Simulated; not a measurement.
# Ni3Ta, PBE0: a self-consistent calculation at fixed positions

Program: an electronic-structure code (development build), plane waves with its own PAW datasets. The cell matches entry 1522612 of the Crystallography Open Database, at 0.990 times its volume per atom.

## Input

Lengths are in Å, energies in eV and positions fractional. Keys for the starting density, mixing and convergence are left out.

```yaml
crystal:
  lattice:
    - [0.0, 3.614357, 0.0]
    - [3.614357, 0.0, 0.0]
    - [1.807179, 1.807179, -3.714507]
  atoms:
    - { symbol: Ni, position: [0.75, 0.25, 0.5] }
    - { symbol: Ni, position: [0.25, 0.75, 0.5] }
    - { symbol: Ta, position: [0.0, 0.0, 0.0] }
    - { symbol: Ni, position: [0.5, 0.5, 0.0] }
kpoints:
  mp_grid: { grid: [4, 4, 3], shift: [0, 0, 0] }
magnetization:
  spin_polarized: false
scf:
  occupations: { method: methfessel_paxton, width: 0.0305 }
hamiltonian:
  pseudopotentials: { kind: paw }
  xc: pbe0
basis:
  ecutwfc: 420
```

## Result

The hybrid ran on the mesh above. Its free energy and density were then corrected to a 6×6×5 mesh, by adding the change that a PBE run showed between the two meshes.

- Free energy: -27444.9144 eV per cell, -6861.2286 eV per atom (its zero depends on the PAW datasets)
- Valence electrons: 67
- k-points at the start of the run: 17
- Spin: not polarised

Electrons near each atom are the smooth valence density's integral over a sphere (radii in Å: Ni 1.38, Ta 1.40). The spheres may overlap, only waves up to 11 Å⁻¹ are summed, and the values aren't ionic charges.

| Atom | Electrons |
|---|---|
| Ni 1 | 18.15 |
| Ni 2 | 18.15 |
| Ta 3 | 11.39 |
| Ni 4 | 18.18 |

Long-wave Fourier components of the smooth valence density, as its integral over the cell times exp(-iG·r), in electrons:

| h k l | d, Å | Re | Im |
|---|---|---|---|
| 0 0 1 | 3.715 | -6.91 | 0.00 |
| 0 1 0 | 3.250 | -7.12 | 0.00 |
| 1 0 0 | 3.250 | -7.12 | 0.00 |
| 0 1 1 | 3.250 | -7.12 | 0.00 |
| 1 0 1 | 3.250 | -7.12 | 0.00 |
| 1 -1 0 | 2.556 | -7.31 | 0.00 |
| 1 1 1 | 2.556 | -7.31 | 0.00 |
| 1 1 0 | 2.106 | 36.5 | 0.00 |
| 1 1 2 | 2.106 | 36.6 | 0.00 |
| 1 -1 1 | 2.106 | 36.5 | 0.00 |
| 1 -1 -1 | 2.106 | 36.5 | 0.00 |
| 0 1 -1 | 2.043 | -7.13 | 0.00 |
| 1 0 -1 | 2.043 | -7.13 | 0.00 |
| 0 1 2 | 2.043 | -7.14 | 0.00 |

This state isn't known to be the ground state.
